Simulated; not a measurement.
# HCl, PBE: a self-consistent calculation at fixed positions

Program: an electronic-structure code (development build), plane waves with its own PAW datasets. The cell is a crystal's, with a point defect. It was generated, and needn't be a real material.

## Input

Lengths are in Å, energies in eV and positions fractional. Keys for the starting density, mixing and convergence are left out.

```yaml
crystal:
  lattice:
    - [-0.040506, 3.147067, 3.041001]
    - [3.027224, -0.009603, 3.010098]
    - [3.001065, 3.090005, 0.016556]
  atoms:
    - { symbol: H, position: [0.281327, 0.218322, 0.277205] }
    - { symbol: Cl, position: [0.997237, 0.0371, 0.969733] }
kpoints:
  mp_grid: { grid: [5, 5, 5], shift: [0.0, 0.5, 0.0] }
magnetization:
  spin_polarized: false
scf:
  occupations: { method: fermi_dirac, width: 0.1361 }
  lower_state_search: "off"
hamiltonian:
  pseudopotentials: { kind: paw }
  xc: pbe
basis:
  ecutwfc: 420
```

## Result

- Free energy: -1093.2774 eV per cell, -546.6387 eV per atom (its zero depends on the PAW datasets)
- Energy extrapolated to zero smearing: -1093.2718 eV per cell
- Valence electrons: 8
- k-points at the start of the run: 63
- Spin: not polarised

Electrons near each atom are the smooth valence density's integral over a sphere (radii in Å: H 0.66, Cl 1.28). The spheres may overlap, only waves up to 11 Å⁻¹ are summed, and the values aren't ionic charges.

| Atom | Electrons |
|---|---|
| H 1 | 0.31 |
| Cl 2 | 5.92 |

Long-wave Fourier components of the smooth valence density, as its integral over the cell times exp(-iG·r), in electrons:

| h k l | d, Å | Re | Im |
|---|---|---|---|
| 1 0 0 | 3.579 | 4.15 | -0.43 |
| 0 1 0 | 3.531 | 4.15 | -1.47 |
| 1 1 1 | 3.517 | 4.24 | 0.40 |
| 0 0 1 | 3.493 | 3.99 | 0.31 |
| 1 0 1 | 3.123 | 3.13 | 0.94 |
| 0 1 1 | 3.034 | 3.04 | -0.15 |
| 1 1 0 | 3.017 | 2.94 | -0.76 |
| 1 -1 0 | 2.200 | 1.99 | 0.33 |
| 2 1 1 | 2.187 | 2.03 | -0.12 |
| 0 1 -1 | 2.153 | 1.80 | -0.58 |
| 1 1 2 | 2.153 | 1.94 | 0.17 |
| 1 0 -1 | 2.144 | 1.95 | -0.28 |
| 1 2 1 | 2.135 | 1.84 | -0.40 |
| 2 0 1 | 1.892 | 1.19 | 0.39 |

This state isn't known to be the ground state.
